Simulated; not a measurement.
# Bi2O2I2, r2SCAN: a self-consistent calculation at fixed positions

Program: an electronic-structure code (development build), plane waves with its own PAW datasets. The cell is strained, with displaced atoms. It was generated, and needn't be a real material.

## Input

Lengths are in Å, energies in eV and positions fractional. Keys for the starting density, mixing and convergence are left out.

```yaml
crystal:
  lattice:
    - [4.107565, 0.145188, -0.025889]
    - [0.145188, 4.157378, 0.007375]
    - [-0.059008, 0.01681, 9.183346]
  atoms:
    - { symbol: Bi, position: [0.002088, 0.474197, 0.12195] }
    - { symbol: Bi, position: [0.489694, 0.998001, 0.872329] }
    - { symbol: O, position: [0.020264, 0.999215, 0.008188] }
    - { symbol: O, position: [0.491657, 0.489433, 0.003707] }
    - { symbol: I, position: [0.986298, 0.50236, 0.645137] }
    - { symbol: I, position: [0.529485, 0.00604, 0.338141] }
kpoints:
  mp_grid: { grid: [5, 4, 2], shift: [0.0, 0.5, 0.5] }
magnetization:
  spin_polarized: false
scf:
  occupations: { method: fermi_dirac, width: 0.0338 }
  lower_state_search: "off"
hamiltonian:
  pseudopotentials: { kind: paw }
  xc: r2scan
basis:
  ecutwfc: 500
```

## Result

- Free energy: -41015.9380 eV per cell, -6835.9897 eV per atom (its zero depends on the PAW datasets)
- Energy extrapolated to zero smearing: -41015.9380 eV per cell
- Valence electrons: 76
- k-points at the start of the run: 20
- Spin: not polarised

Electrons near each atom are the smooth valence density's integral over a sphere (radii in Å: Bi 1.40, O 0.95, I 1.40). The spheres may overlap, only waves up to 11 Å⁻¹ are summed, and the values aren't ionic charges.

| Atom | Electrons |
|---|---|
| Bi 1 | 12.57 |
| Bi 2 | 12.48 |
| O 3 | 5.66 |
| O 4 | 5.65 |
| I 5 | 15.05 |
| I 6 | 15.08 |

Long-wave Fourier components of the smooth valence density, as its integral over the cell times exp(-iG·r), in electrons:

| h k l | d, Å | Re | Im |
|---|---|---|---|
| 0 0 1 | 9.183 | 12.8 | -1.07 |
| 0 0 2 | 4.591 | 1.31 | -1.80 |
| 0 1 0 | 4.150 | 0.14 | -2.13 |
| 1 0 0 | 4.100 | 0.15 | 1.69 |
| 0 1 1 | 3.788 | -0.81 | -7.71 |
| 0 1 -1 | 3.775 | 2.56 | 5.32 |
| 1 0 -1 | 3.762 | -2.26 | -9.13 |
| 1 0 1 | 3.726 | 0.49 | 2.73 |
| 0 1 2 | 3.085 | -3.48 | 34.8 |
| 1 0 -2 | 3.078 | 2.98 | 33.4 |
| 0 1 -2 | 3.072 | -1.70 | -35.0 |
| 0 0 3 | 3.061 | 17.4 | 1.49 |
| 1 0 2 | 3.039 | 1.93 | -36.8 |
| 1 1 0 | 3.025 | -26.6 | -0.25 |

This state isn't known to be the ground state.
